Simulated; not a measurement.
# Eu3AsO, r2SCAN: a self-consistent calculation at fixed positions

Program: an electronic-structure code (development build), plane waves with its own PAW datasets. The cell is a known structure type with other elements put in, at an estimated volume. It was generated, and needn't be a real material.

## Input

Lengths are in Å, energies in eV and positions fractional. Keys for the starting density, mixing and convergence are left out.

```yaml
crystal:
  lattice:
    - [4.983624, 0.0, 0.0]
    - [0.0, 4.983624, 0.0]
    - [0.0, 0.0, 4.983624]
  atoms:
    - { symbol: Eu, position: [0.5, 0.0, 0.0] }
    - { symbol: Eu, position: [0.0, 0.5, 0.0] }
    - { symbol: Eu, position: [0.0, 0.0, 0.5] }
    - { symbol: As, position: [0.5, 0.5, 0.5] }
    - { symbol: O, position: [0.0, 0.0, 0.0] }
kpoints:
  mp_grid: { grid: [4, 4, 4], shift: [0.5, 0.5, 0.5] }
magnetization:
  spin_polarized: false
scf:
  occupations: { method: fermi_dirac }
  lower_state_search: standard
hamiltonian:
  pseudopotentials: { kind: paw }
  xc: r2scan
basis:
  ecutwfc: 500
```

## Result

- Free energy: -31756.9712 eV per cell, -6351.3942 eV per atom (its zero depends on the PAW datasets)
- Energy extrapolated to zero smearing: -31756.7669 eV per cell
- Valence electrons: 72
- k-points at the start of the run: 32 (the crystal's symmetry wasn't imposed)
- Spin: not polarised

Electrons near each atom are the smooth valence density's integral over a sphere (radii in Å: Eu 1.40, As 1.40, O 0.95). The spheres may overlap, only waves up to 11 Å⁻¹ are summed, and the values aren't ionic charges.

| Atom | Electrons |
|---|---|
| Eu 1 | 14.83 |
| Eu 2 | 14.83 |
| Eu 3 | 14.83 |
| As 4 | 13.89 |
| O 5 | 5.68 |

Long-wave Fourier components of the smooth valence density, as its integral over the cell times exp(-iG·r), in electrons:

| h k l | d, Å | Re | Im |
|---|---|---|---|
| 0 0 1 | 4.984 | 5.94 | 0.00 |
| 0 1 0 | 4.984 | 5.94 | 0.00 |
| 1 0 0 | 4.984 | 5.94 | 0.00 |
| 0 1 1 | 3.524 | 5.12 | 0.00 |
| 0 1 -1 | 3.524 | 5.12 | 0.00 |
| 1 0 1 | 3.524 | 5.12 | 0.00 |
| 1 0 -1 | 3.524 | 5.12 | 0.00 |
| 1 1 0 | 3.524 | 5.12 | 0.00 |
| 1 -1 0 | 3.524 | 5.12 | 0.00 |
| 1 1 1 | 2.877 | -33.3 | 0.00 |
| 1 1 -1 | 2.877 | -33.3 | 0.00 |
| 1 -1 1 | 2.877 | -33.3 | 0.00 |
| 1 -1 -1 | 2.877 | -33.3 | 0.00 |
| 0 0 2 | 2.492 | 36.7 | 0.00 |

This state isn't known to be the ground state.
